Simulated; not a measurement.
# Cu2O4H4S, PBE +U: a self-consistent calculation at fixed positions

Program: an electronic-structure code (development build), plane waves with its own PAW datasets. The cell is a crystal's, with a point defect. It was generated, and needn't be a real material.

## Input

Lengths are in Å, energies in eV and positions fractional. Keys for the starting density, mixing and convergence are left out.

```yaml
crystal:
  lattice:
    - [3.289703, 0.028286, -0.001996]
    - [1.594015, -5.8408, -0.004169]
    - [0.003561, -0.003146, -5.524994]
  atoms:
    - { symbol: Cu, position: [0.170303, 0.634257, 0.755714], spin: 1.0 }
    - { symbol: Cu, position: [0.81838, 0.358914, 0.255891], spin: 1.0 }
    - { symbol: O, position: [0.561156, 0.877012, 0.74144] }
    - { symbol: O, position: [0.432023, 0.123892, 0.253015] }
    - { symbol: O, position: [0.815441, 0.390001, 0.814897] }
    - { symbol: O, position: [0.201046, 0.604826, 0.28935] }
    - { symbol: H, position: [0.504306, 0.002155, 0.587282] }
    - { symbol: H, position: [0.490572, 0.013854, 0.095534] }
    - { symbol: H, position: [0.86469, 0.205889, 0.804657] }
    - { symbol: H, position: [0.099415, 0.802475, 0.295946] }
    - { symbol: S, position: [0.356774, 0.194872, 0.760015] }
kpoints:
  mp_grid: { grid: [6, 3, 3], shift: [0.0, 0.0, 0.0] }
magnetization:
  spin_polarized: true
scf:
  occupations: { method: fermi_dirac, width: 0.0852 }
hamiltonian:
  pseudopotentials: { kind: paw }
  xc: pbe
  hubbard:
    sites: [{ species: Cu, l: d, u_eff: 6.82 }]
    projectors: all-electron-ortho-atomic
basis:
  ecutwfc: 420
```

## Result

- Free energy: -16473.0362 eV per cell, -1497.5487 eV per atom (its zero depends on the PAW datasets)
- Energy extrapolated to zero smearing: -16472.9973 eV per cell
- Valence electrons: 72
- k-points at the start of the run: 28
- Spin: collinear
- Total spin moment of the cell: about 1.4 μB

Electrons near each atom are the smooth valence density's integral over a sphere (radii in Å: Cu 1.40, O 0.95, H 0.66, S 1.32). The spheres may overlap, only waves up to 11 Å⁻¹ are summed, and the values aren't ionic charges. The spin moments are the program's own, from other spheres that don't overlap.

| Atom | Electrons | Spin moment, μB |
|---|---|---|
| Cu 1 | 18.34 | 0.04 |
| Cu 2 | 18.24 | 0.42 |
| O 3 | 5.70 | 0.04 |
| O 4 | 5.66 | 0.07 |
| O 5 | 5.73 | 0.09 |
| O 6 | 5.57 | 0.09 |
| H 7 | 0.86 | 0.00 |
| H 8 | 0.82 | 0.00 |
| H 9 | 0.92 | 0.00 |
| H 10 | 0.68 | 0.00 |
| S 11 | 5.90 | 0.07 |

Long-wave Fourier components of the smooth valence density, as its integral over the cell times exp(-iG·r), in electrons:

| h k l | d, Å | Re | Im |
|---|---|---|---|
| 0 1 0 | 5.854 | -19.7 | -5.14 |
| 0 0 1 | 5.525 | 0.66 | 4.09 |
| 0 1 1 | 4.020 | -21.9 | -0.98 |
| 0 1 -1 | 4.016 | 20.3 | -2.91 |
| 1 0 0 | 3.181 | 6.02 | -2.17 |
| 1 1 0 | 3.153 | 3.03 | 1.56 |
| 0 2 0 | 2.927 | -4.29 | -2.14 |
| 0 0 2 | 2.763 | -45.2 | 6.63 |
| 1 0 1 | 2.758 | 16.0 | 1.40 |
| 1 0 -1 | 2.756 | -14.8 | 1.80 |
| 1 1 1 | 2.740 | -15.2 | -5.20 |
| 1 1 -1 | 2.736 | 15.8 | 1.98 |
| 0 2 1 | 2.588 | 13.0 | 0.46 |
| 0 2 -1 | 2.585 | -13.2 | 1.74 |

This state isn't known to be the ground state.
